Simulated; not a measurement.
# TlK, PBE: a self-consistent calculation at fixed positions

Program: an electronic-structure code (development build), plane waves with its own PAW datasets. The system is an isolated atom, molecule or cluster in a periodic box.

## Input

Lengths are in Å, energies in eV and positions fractional. Keys for the starting density, mixing and convergence are left out.

```yaml
crystal:
  lattice:
    - [12.305645, 0.0, 0.0]
    - [0.0, 12.305645, 0.0]
    - [0.0, 0.0, 12.305645]
  atoms:
    - { symbol: Tl, position: [0.5, 0.5, 0.374805424], spin: 1.5 }
    - { symbol: K, position: [0.5, 0.5, 0.625194576], spin: 1.5 }
kpoints:
  mp_grid: { grid: [1, 1, 1], shift: [0.0, 0.0, 0.0] }
magnetization:
  spin_polarized: true
scf:
  occupations: { method: fermi_dirac, width: 0.0688 }
hamiltonian:
  pseudopotentials: { kind: paw }
  xc: pbe
basis:
  ecutwfc: 420
total_charge: 1
```

## Result

- Free energy: -12976.7816 eV per cell, -6488.3908 eV per atom (its zero depends on the PAW datasets)
- Energy extrapolated to zero smearing: -12976.7689 eV per cell
- Valence electrons: 21
- k-points at the start of the run: 1
- Spin: collinear
- Total spin moment of the cell: about 1.0 μB

Electrons near each atom are the smooth valence density's integral over a sphere (radii in Å: Tl 1.40, K 1.40). The spheres may overlap, only waves up to 11 Å⁻¹ are summed, and the values aren't ionic charges. The spin moments are the program's own, from other spheres that don't overlap.

| Atom | Electrons | Spin moment, μB |
|---|---|---|
| Tl 1 | 11.15 | 0.23 |
| K 2 | 7.81 | 0.07 |

Long-wave Fourier components of the smooth valence density, as its integral over the cell times exp(-iG·r), in electrons:

| h k l | d, Å | Re | Im |
|---|---|---|---|
| 0 0 1 | 12.306 | -14.3 | -2.94 |
| 0 1 0 | 12.306 | -20.3 | 0.00 |
| 1 0 0 | 12.306 | -20.3 | 0.00 |
| 0 1 1 | 8.701 | 13.8 | 2.79 |
| 0 1 -1 | 8.701 | 13.8 | -2.79 |
| 1 0 1 | 8.701 | 13.8 | 2.79 |
| 1 0 -1 | 8.701 | 13.8 | -2.79 |
| 1 1 0 | 8.701 | 19.5 | 0.00 |
| 1 -1 0 | 8.701 | 19.5 | 0.00 |
| 1 1 1 | 7.105 | -13.3 | -2.65 |
| 1 1 -1 | 7.105 | -13.3 | 2.65 |
| 1 -1 1 | 7.105 | -13.3 | -2.65 |
| 1 -1 -1 | 7.105 | -13.3 | 2.65 |
| 0 0 2 | 6.153 | 0.15 | 3.34 |

This state isn't known to be the ground state.
